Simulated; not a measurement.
# Bi2Al2O6, a composed functional: a self-consistent calculation at fixed positions

Program: an electronic-structure code (development build), plane waves with its own PAW datasets. The cell is a known structure type with other elements put in, then strained and with its atoms displaced. It was generated, and needn't be a real material.

## Input

Lengths are in Å, energies in eV and positions fractional. Keys for the starting density, mixing and convergence are left out.

```yaml
crystal:
  lattice:
    - [2.786934, 4.818316, 0.053866]
    - [-2.82044, 4.837661, -0.005146]
    - [-2.760323, 1.64233, 4.654667]
  atoms:
    - { symbol: Bi, position: [0.991043, 0.003791, 0.996633] }
    - { symbol: Bi, position: [0.495077, 0.017313, 0.489702] }
    - { symbol: Al, position: [0.222573, 0.558012, 0.66333] }
    - { symbol: Al, position: [0.726438, 0.55247, 0.159418] }
    - { symbol: O, position: [0.4051, 0.66725, 0.860194] }
    - { symbol: O, position: [0.936849, 0.547341, 0.844058] }
    - { symbol: O, position: [0.520858, 0.078816, 0.86039] }
    - { symbol: O, position: [0.438674, 0.6583, 0.363832] }
    - { symbol: O, position: [0.021629, 0.548829, 0.357391] }
    - { symbol: O, position: [0.895829, 0.075465, 0.359048] }
kpoints:
  mp_grid: { grid: [4, 5, 4], shift: [0.0, 0.0, 0.0] }
magnetization:
  spin_polarized: false
scf:
  occupations: { method: fermi_dirac }
  lower_state_search: "off"
hamiltonian:
  pseudopotentials: { kind: paw }
  xc: { exchange: pbe, correlation: vwn5 }
basis:
  ecutwfc: 420
```

## Result

- Free energy: -29550.6358 eV per cell, -2955.0636 eV per atom (its zero depends on the PAW datasets)
- Energy extrapolated to zero smearing: -29550.6358 eV per cell
- Valence electrons: 72
- k-points at the start of the run: 42
- Spin: not polarised

Electrons near each atom are the smooth valence density's integral over a sphere (radii in Å: Bi 1.40, Al 1.40, O 0.95). The spheres may overlap, only waves up to 11 Å⁻¹ are summed, and the values aren't ionic charges.

| Atom | Electrons |
|---|---|
| Bi 1 | 12.63 |
| Bi 2 | 12.61 |
| Al 3 | 2.83 |
| Al 4 | 2.67 |
| O 5 | 5.73 |
| O 6 | 5.75 |
| O 7 | 5.73 |
| O 8 | 5.72 |
| O 9 | 5.74 |
| O 10 | 5.74 |

Long-wave Fourier components of the smooth valence density, as its integral over the cell times exp(-iG·r), in electrons:

| h k l | d, Å | Re | Im |
|---|---|---|---|
| 0 0 1 | 4.675 | -0.38 | -0.12 |
| 1 0 0 | 4.603 | -0.21 | 0.55 |
| 0 1 1 | 4.576 | 0.35 | 0.05 |
| 1 1 0 | 4.551 | 0.01 | 1.62 |
| 0 1 0 | 4.021 | 11.8 | 6.49 |
| 1 1 1 | 3.995 | 12.4 | -7.56 |
| 1 0 -1 | 3.937 | 11.4 | 6.94 |
| 1 0 1 | 2.870 | 10.7 | -4.51 |
| 0 1 2 | 2.827 | 11.1 | -5.23 |
| 1 1 -1 | 2.823 | 10.3 | 4.94 |
| 1 -1 -1 | 2.803 | 5.53 | 1.22 |
| 1 2 1 | 2.800 | 5.70 | 0.00 |
| 2 1 0 | 2.783 | 5.07 | 1.19 |
| 0 1 -1 | 2.444 | 0.62 | 0.79 |

This state isn't known to be the ground state.
